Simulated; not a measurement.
# Co4Sm2B4, r2SCAN: a self-consistent calculation at fixed positions

Program: an electronic-structure code (development build), plane waves with its own PAW datasets. The cell is strained, with displaced atoms. It was generated, and needn't be a real material.

## Input

Lengths are in Å, energies in eV and positions fractional. Keys for the starting density, mixing and convergence are left out.

```yaml
crystal:
  lattice:
    - [-0.176105, 6.910405, 0.023793]
    - [3.67186, -0.088052, -0.091047]
    - [1.914943, 1.667498, -4.897431]
  atoms:
    - { symbol: Co, position: [0.370927, 0.247452, 0.502515] }
    - { symbol: Co, position: [0.873302, 0.243449, 0.501104] }
    - { symbol: Co, position: [0.12784, 0.751082, 0.498849] }
    - { symbol: Co, position: [0.625542, 0.745739, 0.500602] }
    - { symbol: Sm, position: [0.004459, 0.990788, 0.996998] }
    - { symbol: Sm, position: [0.496947, 0.988351, 0.009086] }
    - { symbol: B, position: [0.186223, 0.387771, 0.243186] }
    - { symbol: B, position: [0.689565, 0.380482, 0.246549] }
    - { symbol: B, position: [0.311378, 0.616638, 0.751218] }
    - { symbol: B, position: [0.806755, 0.626137, 0.75787] }
kpoints:
  mp_grid: { grid: [3, 5, 4], shift: [0.5, 0.0, 0.0] }
magnetization:
  spin_polarized: false
scf:
  occupations: { method: fermi_dirac }
  lower_state_search: standard
hamiltonian:
  pseudopotentials: { kind: paw }
  xc: r2scan
basis:
  ecutwfc: 500
```

## Result

- Free energy: -37660.8054 eV per cell, -3766.0805 eV per atom (its zero depends on the PAW datasets)
- Energy extrapolated to zero smearing: -37660.5808 eV per cell
- Valence electrons: 112
- k-points at the start of the run: 31
- Spin: not polarised

Electrons near each atom are the smooth valence density's integral over a sphere (radii in Å: Co 1.39, Sm 1.40, B 1.15). The spheres may overlap, only waves up to 11 Å⁻¹ are summed, and the values aren't ionic charges.

| Atom | Electrons |
|---|---|
| Co 1 | 17.16 |
| Co 2 | 17.15 |
| Co 3 | 17.15 |
| Co 4 | 17.15 |
| Sm 5 | 13.81 |
| Sm 6 | 13.81 |
| B 7 | 2.79 |
| B 8 | 2.78 |
| B 9 | 2.80 |
| B 10 | 2.76 |

Long-wave Fourier components of the smooth valence density, as its integral over the cell times exp(-iG·r), in electrons:

| h k l | d, Å | Re | Im |
|---|---|---|---|
| 1 0 0 | 6.515 | -0.01 | -0.93 |
| 0 0 1 | 4.853 | -35.5 | -0.18 |
| 1 0 1 | 4.710 | 0.03 | 0.39 |
| 0 1 1 | 3.487 | 14.9 | 1.01 |
| 1 0 -1 | 3.391 | 0.07 | -0.62 |
| 0 1 0 | 3.374 | 14.9 | 1.37 |
| 2 0 0 | 3.258 | 12.7 | -0.27 |
| 2 0 1 | 3.248 | 15.5 | -0.62 |
| 1 -1 0 | 3.233 | 0.56 | -0.01 |
| 1 1 1 | 3.152 | -0.61 | 0.24 |
| 1 -1 -1 | 3.002 | -0.51 | -1.53 |
| 1 1 0 | 2.804 | 0.53 | -0.75 |
| 2 -1 0 | 2.577 | -27.5 | -0.37 |
| 1 0 2 | 2.569 | -0.05 | 0.84 |

This state isn't known to be the ground state.
